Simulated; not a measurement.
# Si2O6Li4, r2SCAN: a self-consistent calculation at fixed positions

Program: an electronic-structure code (development build), plane waves with its own PAW datasets. The cell is a known structure type with other elements put in, at an estimated volume. It was generated, and needn't be a real material.

## Input

Lengths are in Å, energies in eV and positions fractional. Keys for the starting density, mixing and convergence are left out.

```yaml
crystal:
  lattice:
    - [0.0, 5.429558, 0.0]
    - [4.77179, -2.714779, 0.0]
    - [0.0, 0.0, -4.797546]
  atoms:
    - { symbol: Si, position: [0.1782, 0.0, 0.5] }
    - { symbol: Si, position: [0.8218, 0.0, 0.0] }
    - { symbol: O, position: [0.1315, 0.0, 0.1297] }
    - { symbol: O, position: [0.8685, 0.0, 0.6297] }
    - { symbol: Li, position: [0.5198, 0.3516, 0.9847] }
    - { symbol: Li, position: [0.4802, 0.6484, 0.4847] }
    - { symbol: Li, position: [0.1682, 0.6484, 0.9847] }
    - { symbol: Li, position: [0.8318, 0.3516, 0.4847] }
    - { symbol: O, position: [0.4695, 0.3044, 0.5914] }
    - { symbol: O, position: [0.5305, 0.6956, 0.0914] }
    - { symbol: O, position: [0.1651, 0.6956, 0.5914] }
    - { symbol: O, position: [0.8349, 0.3044, 0.0914] }
kpoints:
  mp_grid: { grid: [4, 4, 4], shift: [0.0, 0.0, 0.0] }
magnetization:
  spin_polarized: false
scf:
  occupations: { method: fermi_dirac, width: 0.0804 }
  lower_state_search: "off"
hamiltonian:
  pseudopotentials: { kind: paw }
  xc: r2scan
basis:
  ecutwfc: 500
```

## Result

- Free energy: -5526.0889 eV per cell, -460.5074 eV per atom (its zero depends on the PAW datasets)
- Energy extrapolated to zero smearing: -5526.0889 eV per cell
- Valence electrons: 56
- k-points at the start of the run: 21
- Spin: not polarised

Electrons near each atom are the smooth valence density's integral over a sphere (radii in Å: Si 1.40, O 0.95, Li 1.40). The spheres may overlap, only waves up to 11 Å⁻¹ are summed, and the values aren't ionic charges.

| Atom | Electrons |
|---|---|
| Si 1 | 5.53 |
| Si 2 | 5.53 |
| O 3 | 5.83 |
| O 4 | 5.83 |
| Li 5 | 3.67 |
| Li 6 | 3.67 |
| Li 7 | 3.67 |
| Li 8 | 3.67 |
| O 9 | 5.81 |
| O 10 | 5.81 |
| O 11 | 5.81 |
| O 12 | 5.81 |

Long-wave Fourier components of the smooth valence density, as its integral over the cell times exp(-iG·r), in electrons:

| h k l | d, Å | Re | Im |
|---|---|---|---|
| 0 1 0 | 4.772 | 2.09 | 0.00 |
| 1 0 0 | 4.719 | 1.59 | 0.00 |
| 1 -1 0 | 4.719 | 1.59 | 0.00 |
| 1 0 1 | 3.364 | 0.77 | 2.95 |
| 1 0 -1 | 3.364 | -0.77 | 2.95 |
| 1 -1 1 | 3.364 | 0.77 | 2.95 |
| 1 -1 -1 | 3.364 | -0.77 | 2.95 |
| 1 1 0 | 2.745 | 17.1 | 0.00 |
| 1 -2 0 | 2.745 | 17.1 | 0.00 |
| 2 -1 0 | 2.715 | -15.6 | 0.00 |
| 0 0 2 | 2.399 | 13.1 | -20.3 |
| 0 2 0 | 2.386 | -5.76 | 0.00 |
| 1 1 1 | 2.382 | -11.8 | -8.96 |
| 1 1 -1 | 2.382 | 11.8 | -8.96 |

This state isn't known to be the ground state.
